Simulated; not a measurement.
# SnRh, PBE0: a self-consistent calculation at fixed positions

Program: an electronic-structure code (development build), plane waves with its own PAW datasets. The cell is a known structure type with other elements put in, at an estimated volume. It was generated, and needn't be a real material.

## Input

Lengths are in Å, energies in eV and positions fractional. Keys for the starting density, mixing and convergence are left out.

```yaml
crystal:
  lattice:
    - [3.344556, 0.0, 0.0]
    - [0.0, 3.344556, 0.0]
    - [0.0, 0.0, 3.344556]
  atoms:
    - { symbol: Sn, position: [0.5, 0.5, 0.5] }
    - { symbol: Rh, position: [0.0, 0.0, 0.0] }
kpoints:
  mp_grid: { grid: [3, 3, 3], shift: [0, 0, 0] }
magnetization:
  spin_polarized: false
scf:
  occupations: { method: fermi_dirac, width: 0.1116 }
hamiltonian:
  pseudopotentials: { kind: paw }
  xc: pbe0
basis:
  ecutwfc: 420
```

## Result

The hybrid ran on the mesh above. Its free energy and density were then corrected to a 5×5×5 mesh, by adding the change that a PBE run showed between the two meshes.

- Free energy: -12432.4601 eV per cell, -6216.2301 eV per atom (its zero depends on the PAW datasets)
- Valence electrons: 31
- k-points at the start of the run: 4
- Spin: not polarised

Electrons near each atom are the smooth valence density's integral over a sphere (radii in Å: Sn 1.40, Rh 1.40). The spheres may overlap, only waves up to 11 Å⁻¹ are summed, and the values aren't ionic charges.

| Atom | Electrons |
|---|---|
| Sn 1 | 12.14 |
| Rh 2 | 16.24 |

Long-wave Fourier components of the smooth valence density, as the integral over the cell of the density times exp(-iG·r), in electrons:

| h k l | d, Å | Re | Im |
|---|---|---|---|
| 0 0 1 | 3.345 | 2.90 | 0.00 |
| 0 1 0 | 3.345 | 2.90 | 0.00 |
| 1 0 0 | 3.345 | 2.90 | 0.00 |
| 0 1 1 | 2.365 | 14.8 | 0.00 |
| 0 1 -1 | 2.365 | 14.8 | 0.00 |
| 1 0 1 | 2.365 | 14.8 | 0.00 |
| 1 0 -1 | 2.365 | 14.8 | 0.00 |
| 1 1 0 | 2.365 | 14.8 | 0.00 |
| 1 -1 0 | 2.365 | 14.8 | 0.00 |
| 1 1 1 | 1.931 | 1.31 | 0.00 |
| 1 1 -1 | 1.931 | 1.31 | 0.00 |
| 1 -1 1 | 1.931 | 1.31 | 0.00 |
| 1 -1 -1 | 1.931 | 1.31 | 0.00 |
| 0 0 2 | 1.672 | 8.93 | 0.00 |

A later search on this cell and these settings reached a state 15 meV per atom lower, so the state above isn't the ground state.
